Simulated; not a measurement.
# F11Ba2Pb2, r2SCAN: a self-consistent calculation at fixed positions

Program: an electronic-structure code (development build), plane waves with its own PAW datasets. The cell is a crystal's, with a point defect. It was generated, and needn't be a real material.

## Input

Lengths are in Å, energies in eV and positions fractional. Keys for the starting density, mixing and convergence are left out.

```yaml
crystal:
  lattice:
    - [10.064749, -0.010287, -0.029909]
    - [-0.603576, 4.921966, 0.008527]
    - [-0.612492, -0.656966, 5.012284]
  atoms:
    - { symbol: F, position: [0.133003, 0.264923, 0.834318] }
    - { symbol: F, position: [0.423222, 0.24937, 0.270249] }
    - { symbol: F, position: [0.883881, 0.232649, 0.279735] }
    - { symbol: F, position: [0.133844, 0.849251, 0.297244] }
    - { symbol: F, position: [0.645321, 0.839742, 0.331572] }
    - { symbol: F, position: [0.349966, 0.738619, 0.147808] }
    - { symbol: F, position: [0.866208, 0.741328, 0.129513] }
    - { symbol: F, position: [0.382285, 0.146266, 0.730552] }
    - { symbol: F, position: [0.898068, 0.119465, 0.726714] }
    - { symbol: F, position: [0.058763, 0.742336, 0.687855] }
    - { symbol: F, position: [0.562824, 0.712473, 0.730484] }
    - { symbol: Ba, position: [0.243171, 0.504062, 0.499253] }
    - { symbol: Ba, position: [0.768641, 0.491956, 0.469059] }
    - { symbol: Pb, position: [0.008845, 0.962019, 0.988389] }
    - { symbol: Pb, position: [0.504811, 0.03431, 0.014788] }
kpoints:
  mp_grid: { grid: [2, 4, 4], shift: [0.0, 0.5, 0.0] }
magnetization:
  spin_polarized: false
scf:
  occupations: { method: fermi_dirac }
hamiltonian:
  pseudopotentials: { kind: paw }
  xc: r2scan
total_charge: 2
basis:
  ecutwfc: 500
```

## Result

- Free energy: -44692.0538 eV per cell, -2979.4703 eV per atom (its zero depends on the PAW datasets)
- Energy extrapolated to zero smearing: -44691.9075 eV per cell
- Valence electrons: 123
- k-points at the start of the run: 16
- Spin: not polarised

Electrons near each atom are the smooth valence density's integral over a sphere (radii in Å: F 0.96, Ba 1.40, Pb 1.40). The spheres may overlap, only waves up to 11 Å⁻¹ are summed, and the values aren't ionic charges.

| Atom | Electrons |
|---|---|
| F 1 | 6.66 |
| F 2 | 6.71 |
| F 3 | 6.69 |
| F 4 | 6.68 |
| F 5 | 6.60 |
| F 6 | 6.62 |
| F 7 | 6.74 |
| F 8 | 6.70 |
| F 9 | 6.72 |
| F 10 | 6.76 |
| F 11 | 6.57 |
| Ba 12 | 7.32 |
| Ba 13 | 7.46 |
| Pb 14 | 12.42 |
| Pb 15 | 12.02 |

Long-wave Fourier components of the smooth valence density, as its integral over the cell times exp(-iG·r), in electrons:

| h k l | d, Å | Re | Im |
|---|---|---|---|
| 1 0 0 | 9.892 | 6.52 | -4.62 |
| 0 0 1 | 5.011 | 7.59 | -5.14 |
| 2 0 0 | 4.946 | 18.7 | 8.18 |
| 0 1 0 | 4.880 | 20.9 | 7.70 |
| 1 0 -1 | 4.744 | -5.25 | -8.92 |
| 1 -1 0 | 4.639 | 5.29 | -1.68 |
| 1 0 1 | 4.240 | 6.54 | 2.06 |
| 1 1 0 | 4.154 | -2.20 | 2.47 |
| 2 0 -1 | 3.793 | 12.2 | -4.99 |
| 0 1 -1 | 3.746 | 13.5 | 0.86 |
| 2 -1 0 | 3.743 | 5.75 | 1.31 |
| 1 -1 1 | 3.506 | -2.31 | 6.13 |
| 1 1 -1 | 3.500 | -6.26 | 5.66 |
| 1 -1 -1 | 3.311 | 8.06 | -10.4 |

This state isn't known to be the ground state.
